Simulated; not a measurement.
# O6CoReLa2, PBE: a self-consistent calculation at fixed positions

Program: an electronic-structure code (development build), plane waves with its own PAW datasets. The cell is a known structure type with other elements put in, then strained and with its atoms displaced. It was generated, and needn't be a real material.

## Input

Lengths are in Å, energies in eV and positions fractional. Keys for the starting density, mixing and convergence are left out.

```yaml
crystal:
  lattice:
    - [0.001533, 5.597737, 0.004354]
    - [5.579093, 0.001533, 0.00235]
    - [2.788633, 2.796523, -3.989318]
  atoms:
    - { symbol: O, position: [0.215131, 0.26941, 0.976803] }
    - { symbol: O, position: [0.276202, 0.750344, 0.996833] }
    - { symbol: O, position: [0.776154, 0.735136, 0.993008] }
    - { symbol: O, position: [0.713093, 0.240984, 0.043604] }
    - { symbol: Co, position: [0.993296, 0.031854, 0.968447] }
    - { symbol: Re, position: [0.477925, 0.439803, 0.062328] }
    - { symbol: La, position: [0.740427, 0.229681, 0.505558] }
    - { symbol: La, position: [0.248835, 0.803009, 0.455171] }
    - { symbol: O, position: [0.243378, 0.248012, 0.507142] }
    - { symbol: O, position: [0.770277, 0.758496, 0.486103] }
kpoints:
  mp_grid: { grid: [4, 4, 5], shift: [0.5, 0.5, 0.0] }
magnetization:
  spin_polarized: false
scf:
  occupations: { method: fermi_dirac }
  lower_state_search: "off"
hamiltonian:
  pseudopotentials: { kind: paw }
  xc: pbe
basis:
  ecutwfc: 420
```

## Result

- Free energy: -31902.6159 eV per cell, -3190.2616 eV per atom (its zero depends on the PAW datasets)
- Energy extrapolated to zero smearing: -31902.4672 eV per cell
- Valence electrons: 90
- k-points at the start of the run: 40
- Spin: not polarised

Electrons near each atom are the smooth valence density's integral over a sphere (radii in Å: O 0.95, Co 1.39, Re 1.40, La 1.40). The spheres may overlap, only waves up to 11 Å⁻¹ are summed, and the values aren't ionic charges.

| Atom | Electrons |
|---|---|
| O 1 | 5.69 |
| O 2 | 5.66 |
| O 3 | 5.67 |
| O 4 | 5.94 |
| Co 5 | 17.54 |
| Re 6 | 14.94 |
| La 7 | 8.13 |
| La 8 | 8.20 |
| O 9 | 5.88 |
| O 10 | 5.61 |

Long-wave Fourier components of the smooth valence density, as its integral over the cell times exp(-iG·r), in electrons:

| h k l | d, Å | Re | Im |
|---|---|---|---|
| 1 0 0 | 4.587 | 4.06 | -1.02 |
| 1 0 1 | 4.580 | 3.46 | 6.23 |
| 0 1 0 | 4.575 | 6.62 | -7.11 |
| 0 1 1 | 4.572 | 0.97 | 0.14 |
| 0 0 1 | 3.993 | 21.8 | -3.19 |
| 1 1 1 | 3.953 | 22.8 | -0.97 |
| 1 -1 0 | 3.950 | 22.2 | -0.56 |
| 1 1 0 | 2.811 | 16.7 | 2.31 |
| 1 -1 -1 | 2.809 | 18.5 | 0.63 |
| 1 -1 1 | 2.808 | 14.2 | 4.60 |
| 1 1 2 | 2.807 | 17.7 | -1.04 |
| 2 0 1 | 2.799 | 18.7 | 2.67 |
| 0 2 1 | 2.789 | 17.1 | -0.39 |
| 1 0 -1 | 2.405 | 3.93 | -5.46 |

This state isn't known to be the ground state.
